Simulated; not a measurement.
# BaAg2S2, BLYP: a self-consistent calculation at fixed positions

Program: an electronic-structure code (development build), plane waves with its own PAW datasets. The cell is strained, with displaced atoms. It was generated, and needn't be a real material.

## Input

Lengths are in Å, energies in eV and positions fractional. Keys for the starting density, mixing and convergence are left out.

```yaml
crystal:
  lattice:
    - [4.31075, 0.014249, 0.01407]
    - [-2.143034, 3.774212, -0.034934]
    - [0.023077, -0.052841, 7.047288]
  atoms:
    - { symbol: Ba, position: [0.995068, 0.991901, 0.995659] }
    - { symbol: Ag, position: [0.323755, 0.667363, 0.62199] }
    - { symbol: Ag, position: [0.67284, 0.336457, 0.374633] }
    - { symbol: S, position: [0.322798, 0.668512, 0.259755] }
    - { symbol: S, position: [0.657476, 0.33492, 0.741303] }
kpoints:
  mp_grid: { grid: [5, 5, 3], shift: [0.0, 0.5, 0.0] }
magnetization:
  spin_polarized: false
scf:
  occupations: { method: fermi_dirac }
  lower_state_search: "off"
hamiltonian:
  pseudopotentials: { kind: paw }
  xc: blyp
basis:
  ecutwfc: 420
```

## Result

- Free energy: -22997.3950 eV per cell, -4599.4790 eV per atom (its zero depends on the PAW datasets)
- Energy extrapolated to zero smearing: -22997.3950 eV per cell
- Valence electrons: 60
- k-points at the start of the run: 38
- Spin: not polarised

Electrons near each atom are the smooth valence density's integral over a sphere (radii in Å: Ba 1.40, Ag 1.40, S 1.32). The spheres may overlap, only waves up to 11 Å⁻¹ are summed, and the values aren't ionic charges.

| Atom | Electrons |
|---|---|
| Ba 1 | 7.42 |
| Ag 2 | 18.07 |
| Ag 3 | 18.07 |
| S 4 | 5.41 |
| S 5 | 5.41 |

Long-wave Fourier components of the smooth valence density, as the integral over the cell of the density times exp(-iG·r), in electrons:

| h k l | d, Å | Re | Im |
|---|---|---|---|
| 0 0 1 | 7.047 | -17.6 | -0.05 |
| 0 1 0 | 3.781 | -13.5 | 0.46 |
| 1 0 0 | 3.756 | -12.0 | -0.21 |
| 1 -1 0 | 3.734 | -14.3 | -0.72 |
| 0 0 2 | 3.523 | -1.89 | 0.30 |
| 0 1 -1 | 3.353 | 25.1 | -0.46 |
| 1 -1 1 | 3.318 | 3.94 | 0.22 |
| 1 0 -1 | 3.317 | 1.57 | 0.38 |
| 1 0 1 | 3.312 | 24.4 | 0.47 |
| 0 1 1 | 3.311 | 3.02 | 0.24 |
| 1 -1 -1 | 3.282 | 25.0 | -0.27 |
| 0 1 -2 | 2.597 | -14.8 | 0.63 |
| 1 -1 2 | 2.580 | 22.9 | 1.03 |
| 1 0 -2 | 2.572 | 23.9 | -0.15 |

This state isn't known to be the ground state.
